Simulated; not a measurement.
# K2Sb2Mn2, a composed functional: a self-consistent calculation at fixed positions

Program: an electronic-structure code (development build), plane waves with its own PAW datasets. The cell is a slab in vacuum. It was generated, and needn't be a real material.

## Input

Lengths are in Å, energies in eV and positions fractional. Keys for the starting density, mixing and convergence are left out.

```yaml
crystal:
  lattice:
    - [4.65702, 0.0, 0.0]
    - [-0.207439, 8.288992, 0.0]
    - [0.0, 0.0, 19.61878854]
  atoms:
    - { symbol: K, position: [0.501138, 0.654776, 0.43569397], spin: 0.0 }
    - { symbol: K, position: [0.987092, 0.358444, 0.56674185], spin: 0.0 }
    - { symbol: Sb, position: [0.474524, 0.194706, 0.43983324], spin: 0.0 }
    - { symbol: Sb, position: [0.994685, 0.809025, 0.55947146], spin: 0.0 }
    - { symbol: Mn, position: [0.97673, 0.987625, 0.43325815], spin: 4.5 }
    - { symbol: Mn, position: [0.454628, 0.001991, 0.5624109], spin: -4.5 }
kpoints:
  mp_grid: { grid: [4, 2, 1], shift: [0.0, 0.5, 0.0] }
magnetization:
  spin_polarized: true
scf:
  occupations: { method: fermi_dirac }
hamiltonian:
  pseudopotentials: { kind: paw }
  xc: { exchange: r2scan, correlation: pbe }
efield:
  axis: 3
  dipole_correction: true
basis:
  ecutwfc: 500
```

## Result

- Free energy: -23889.7313 eV per cell, -3981.6219 eV per atom (its zero depends on the PAW datasets)
- Energy extrapolated to zero smearing: -23889.7229 eV per cell
- Valence electrons: 78
- k-points at the start of the run: 4
- Spin: collinear
- Total spin moment of the cell: about 0.0 μB

Electrons near each atom are the smooth valence density's integral over a sphere (radii in Å: K 1.40, Sb 1.40, Mn 1.40). The spheres may overlap, only waves up to 11 Å⁻¹ are summed, and the values aren't ionic charges. The spin moments are the program's own, from other spheres that don't overlap.

| Atom | Electrons | Spin moment, μB |
|---|---|---|
| K 1 | 7.82 | 0.01 |
| K 2 | 7.81 | -0.01 |
| Sb 3 | 13.10 | -0.01 |
| Sb 4 | 13.15 | 0.00 |
| Mn 5 | 13.74 | 4.49 |
| Mn 6 | 13.80 | -4.36 |

Long-wave Fourier components of the smooth valence density, as its integral over the cell times exp(-iG·r), in electrons:

| h k l | d, Å | Re | Im |
|---|---|---|---|
| 0 0 1 | 19.619 | -71.0 | -0.31 |
| 0 0 2 | 9.809 | 52.0 | 0.46 |
| 0 1 0 | 8.289 | 28.5 | 1.19 |
| 0 1 1 | 7.636 | -30.3 | -1.65 |
| 0 1 -1 | 7.636 | -21.7 | -0.63 |
| 0 0 3 | 6.540 | -26.2 | -0.33 |
| 0 1 2 | 6.331 | 26.8 | 1.73 |
| 0 1 -2 | 6.331 | 11.7 | 0.21 |
| 0 1 3 | 5.134 | -19.3 | -1.32 |
| 0 1 -3 | 5.134 | -0.55 | -0.09 |
| 0 0 4 | 4.905 | -0.44 | -0.04 |
| 1 0 0 | 4.656 | 0.50 | -2.60 |
| 1 0 1 | 4.530 | 0.70 | 6.83 |
| 1 0 -1 | 4.530 | -1.32 | -2.00 |

This state isn't known to be the ground state.
